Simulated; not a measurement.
# Ni4Na8O8, PBE +U: a self-consistent calculation at fixed positions

Program: an electronic-structure code (development build), plane waves with its own PAW datasets. The cell matches entry 1528248 of the Crystallography Open Database, at 0.987 times its volume per atom.

## Input

Lengths are in Å, energies in eV and positions fractional. Keys for the starting density, mixing and convergence are left out.

```yaml
crystal:
  lattice:
    - [1.4040146, 5.04847804, -8.24485171]
    - [1.4040146, -5.04847804, 0.0]
    - [1.4040146, 5.04847804, 8.24485171]
  atoms:
    - { symbol: Ni, position: [0.06095, 0.8781, 0.06095] }
    - { symbol: Ni, position: [0.56095, 0.8781, 0.56095] }
    - { symbol: Ni, position: [0.18905, 0.1219, 0.68905] }
    - { symbol: Ni, position: [0.68905, 0.1219, 0.18905] }
    - { symbol: Na, position: [0.2735, 0.6056, 0.1209] }
    - { symbol: Na, position: [0.7735, 0.6056, 0.6209] }
    - { symbol: Na, position: [0.1291, 0.3944, 0.4765] }
    - { symbol: Na, position: [0.6291, 0.3944, 0.9765] }
    - { symbol: Na, position: [0.23925, 0.8521, 0.90865] }
    - { symbol: Na, position: [0.73925, 0.8521, 0.40865] }
    - { symbol: Na, position: [0.34135, 0.1479, 0.51075] }
    - { symbol: Na, position: [0.84135, 0.1479, 0.01075] }
    - { symbol: O, position: [0.4449, 0.5201, 0.035] }
    - { symbol: O, position: [0.9449, 0.5201, 0.535] }
    - { symbol: O, position: [0.215, 0.4799, 0.3051] }
    - { symbol: O, position: [0.715, 0.4799, 0.8051] }
    - { symbol: O, position: [0.43585, 0.7205, 0.84365] }
    - { symbol: O, position: [0.93585, 0.7205, 0.34365] }
    - { symbol: O, position: [0.40635, 0.2795, 0.31415] }
    - { symbol: O, position: [0.90635, 0.2795, 0.81415] }
kpoints:
  mp_grid: { grid: [4, 7, 4], shift: [0.0, 0.5, 0.0] }
magnetization:
  spin_polarized: true
scf:
  occupations: { method: gaussian, width: 0.1482 }
hamiltonian:
  pseudopotentials: { kind: paw }
  xc: pbe
  hubbard:
    projectors: all-electron-ortho-atomic
    sites: [{ species: Ni, l: d, u_eff: 6.42 }]
basis:
  ecutwfc: 420
```

## Result

- Free energy: -39784.7349 eV per cell, -1989.2367 eV per atom (its zero depends on the PAW datasets)
- Energy extrapolated to zero smearing: -39784.7349 eV per cell
- Valence electrons: 192
- k-points at the start of the run: 37
- Spin: collinear, with every site's spin moment under 0.01 μB

Electrons near each atom are the smooth valence density's integral over a sphere (radii in Å: Ni 1.38, Na 1.40, O 0.95). The spheres may overlap, only waves up to 11 Å⁻¹ are summed, and the values aren't ionic charges.

| Atom | Electrons |
|---|---|
| Ni 1 | 18.52 |
| Ni 2 | 18.52 |
| Ni 3 | 18.52 |
| Ni 4 | 18.52 |
| Na 5 | 8.52 |
| Na 6 | 8.52 |
| Na 7 | 8.52 |
| Na 8 | 8.52 |
| Na 9 | 8.47 |
| Na 10 | 8.47 |
| Na 11 | 8.47 |
| Na 12 | 8.47 |
| O 13 | 5.70 |
| O 14 | 5.70 |
| O 15 | 5.70 |
| O 16 | 5.70 |
| O 17 | 5.69 |
| O 18 | 5.69 |
| O 19 | 5.69 |
| O 20 | 5.69 |

Long-wave Fourier components of the smooth valence density, as its integral over the cell times exp(-iG·r), in electrons:

| h k l | d, Å | Re | Im |
|---|---|---|---|
| 1 -1 1 | 5.048 | 2.01 | 0.00 |
| 0 1 -2 | 4.306 | 2.75 | 41.8 |
| 2 -1 0 | 4.306 | -2.75 | -41.8 |
| 2 0 -2 | 4.122 | 52.5 | -2.96 |
| 1 1 -3 | 3.193 | 4.74 | 19.9 |
| 3 -1 -1 | 3.193 | 4.74 | 19.9 |
| 0 1 0 | 2.705 | 12.5 | 0.00 |
| 1 0 1 | 2.705 | 12.5 | 0.00 |
| 0 0 2 | 2.571 | 22.3 | -19.0 |
| 1 1 -1 | 2.571 | 22.3 | 19.0 |
| 1 -1 -1 | 2.571 | -22.3 | -19.0 |
| 2 0 0 | 2.571 | -22.3 | -19.0 |
| 2 -2 2 | 2.524 | -66.1 | 0.00 |
| 2 1 -4 | 2.414 | -5.71 | 91.8 |

This state isn't known to be the ground state.
